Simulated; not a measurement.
# Eu6P8, PBE: a self-consistent calculation at fixed positions

Program: an electronic-structure code (development build), plane waves with its own PAW datasets. The cell is strained, with displaced atoms. It was generated, and needn't be a real material.

## Input

Lengths are in Å, energies in eV and positions fractional. Keys for the starting density, mixing and convergence are left out.

```yaml
crystal:
  lattice:
    - [-6.923967, 0.04919, 2.836121]
    - [0.003174, 0.035074, 5.680014]
    - [-0.036903, 8.237107, 2.892224]
  atoms:
    - { symbol: Eu, position: [0.497538, 0.160336, 0.162092] }
    - { symbol: Eu, position: [0.49451, 0.836039, 0.830447] }
    - { symbol: Eu, position: [0.994643, 0.911608, 0.667421] }
    - { symbol: Eu, position: [0.008255, 0.565862, 0.336179] }
    - { symbol: P, position: [0.834081, 0.833017, 0.00246] }
    - { symbol: P, position: [0.162478, 0.683704, 0.998506] }
    - { symbol: P, position: [0.665461, 0.934507, 0.501275] }
    - { symbol: P, position: [0.339231, 0.094324, 0.496068] }
    - { symbol: P, position: [0.310107, 0.438208, 0.848384] }
    - { symbol: P, position: [0.671794, 0.604106, 0.141865] }
    - { symbol: P, position: [0.18239, 0.010779, 0.345428] }
    - { symbol: P, position: [0.821406, 0.527491, 0.652442] }
    - { symbol: Eu, position: [0.001622, 0.239032, 0.00497] }
    - { symbol: Eu, position: [0.507215, 0.487738, 0.499933] }
kpoints:
  mp_grid: { grid: [3, 4, 3], shift: [0.0, 0.5, 0.5] }
magnetization:
  spin_polarized: false
scf:
  occupations: { method: fermi_dirac }
  lower_state_search: "off"
hamiltonian:
  pseudopotentials: { kind: paw }
  xc: pbe
basis:
  ecutwfc: 420
```

## Result

- Free energy: -58619.9633 eV per cell, -4187.1402 eV per atom (its zero depends on the PAW datasets)
- Energy extrapolated to zero smearing: -58617.5169 eV per cell
- Valence electrons: 142
- k-points at the start of the run: 18
- Spin: not polarised

Electrons near each atom are the smooth valence density's integral over a sphere (radii in Å: Eu 1.40, P 1.39). The spheres may overlap, only waves up to 11 Å⁻¹ are summed, and the values aren't ionic charges.

| Atom | Electrons |
|---|---|
| Eu 1 | 14.79 |
| Eu 2 | 14.80 |
| Eu 3 | 14.79 |
| Eu 4 | 14.79 |
| P 5 | 4.90 |
| P 6 | 4.87 |
| P 7 | 4.82 |
| P 8 | 4.87 |
| P 9 | 4.72 |
| P 10 | 4.75 |
| P 11 | 4.71 |
| P 12 | 4.66 |
| Eu 13 | 14.77 |
| Eu 14 | 14.76 |

Long-wave Fourier components of the smooth valence density, as its integral over the cell times exp(-iG·r), in electrons:

| h k l | d, Å | Re | Im |
|---|---|---|---|
| 0 0 1 | 8.219 | 0.26 | 0.09 |
| 1 0 0 | 6.925 | -0.03 | -0.63 |
| 1 0 1 | 5.320 | 2.55 | -1.19 |
| 1 0 -1 | 5.272 | 4.49 | -0.70 |
| 1 1 1 | 5.026 | -0.53 | 6.58 |
| 0 1 1 | 5.019 | -7.02 | 2.12 |
| 0 1 0 | 4.996 | 1.11 | 5.06 |
| 1 1 0 | 4.982 | -7.69 | 0.39 |
| 0 0 2 | 4.109 | 8.43 | -1.10 |
| 1 1 2 | 3.821 | 26.6 | -23.2 |
| 0 1 2 | 3.809 | -23.9 | -27.9 |
| 0 1 -1 | 3.778 | 28.9 | -23.4 |
| 1 1 -1 | 3.764 | -22.3 | -26.9 |
| 1 0 2 | 3.549 | 9.33 | 1.40 |

This state isn't known to be the ground state.
